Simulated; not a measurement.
# Mn2Cr4Si8, PBE: a self-consistent calculation at fixed positions

Program: an electronic-structure code (development build), plane waves with its own PAW datasets. The cell is disordered. It was generated, and needn't be a real material.

## Input

Lengths are in Å, energies in eV and positions fractional. Keys for the starting density, mixing and convergence are left out.

```yaml
crystal:
  lattice:
    - [5.312069, 0.422404, 0.131834]
    - [-1.162431, 6.66796, 0.403532]
    - [-1.418264, 0.276848, 6.517226]
  atoms:
    - { symbol: Mn, position: [0.747568, 0.918136, 0.41245] }
    - { symbol: Mn, position: [0.088931, 0.495741, 0.848258] }
    - { symbol: Cr, position: [0.242366, 0.95078, 0.640353] }
    - { symbol: Cr, position: [0.588494, 0.656439, 0.757858] }
    - { symbol: Cr, position: [0.166666, 0.270472, 0.31633] }
    - { symbol: Cr, position: [0.342074, 0.148914, 0.989895] }
    - { symbol: Si, position: [0.500003, 0.571596, 0.381824] }
    - { symbol: Si, position: [0.676224, 0.294339, 0.277014] }
    - { symbol: Si, position: [0.495392, 0.297676, 0.652586] }
    - { symbol: Si, position: [0.332242, 0.765146, 0.064356] }
    - { symbol: Si, position: [0.736061, 0.946066, 0.983457] }
    - { symbol: Si, position: [0.862882, 0.611274, 0.12195] }
    - { symbol: Si, position: [0.914868, 0.215685, 0.620819] }
    - { symbol: Si, position: [0.091478, 0.630265, 0.465387] }
kpoints:
  mp_grid: { grid: [4, 3, 3], shift: [0.0, 0.0, 0.0] }
magnetization:
  spin_polarized: false
scf:
  occupations: { method: fermi_dirac }
  lower_state_search: "off"
hamiltonian:
  pseudopotentials: { kind: paw }
  xc: pbe
basis:
  ecutwfc: 420
```

## Result

- Free energy: -26385.7231 eV per cell, -1884.6945 eV per atom (its zero depends on the PAW datasets)
- Energy extrapolated to zero smearing: -26385.3817 eV per cell
- Valence electrons: 118
- k-points at the start of the run: 19
- Spin: not polarised

Electrons near each atom are the smooth valence density's integral over a sphere (radii in Å: Mn 1.40, Cr 1.40, Si 1.40). The spheres may overlap, only waves up to 11 Å⁻¹ are summed, and the values aren't ionic charges.

| Atom | Electrons |
|---|---|
| Mn 1 | 14.22 |
| Mn 2 | 14.29 |
| Cr 3 | 13.11 |
| Cr 4 | 13.18 |
| Cr 5 | 13.22 |
| Cr 6 | 13.17 |
| Si 7 | 3.71 |
| Si 8 | 3.52 |
| Si 9 | 3.47 |
| Si 10 | 3.35 |
| Si 11 | 3.19 |
| Si 12 | 3.49 |
| Si 13 | 3.44 |
| Si 14 | 3.35 |

Long-wave Fourier components of the smooth valence density, as its integral over the cell times exp(-iG·r), in electrons:

| h k l | d, Å | Re | Im |
|---|---|---|---|
| 0 1 0 | 6.702 | 4.06 | -1.28 |
| 0 0 1 | 6.513 | -5.33 | 11.6 |
| 1 0 0 | 5.227 | -1.11 | -15.6 |
| 0 1 1 | 4.982 | -27.1 | -15.6 |
| 1 0 -1 | 4.475 | -10.8 | -5.60 |
| 0 1 -1 | 4.412 | 2.33 | 1.54 |
| 1 -1 0 | 4.265 | 12.8 | 7.44 |
| 1 -1 -1 | 3.992 | -17.1 | -0.58 |
| 1 1 0 | 3.992 | -29.2 | -7.37 |
| 1 0 1 | 3.768 | 3.66 | -15.3 |
| 1 1 -1 | 3.500 | -25.6 | -4.29 |
| 0 2 0 | 3.351 | 5.56 | -2.14 |
| 1 1 1 | 3.314 | 1.76 | 6.14 |
| 0 0 2 | 3.256 | -5.18 | 17.6 |

This state isn't known to be the ground state.
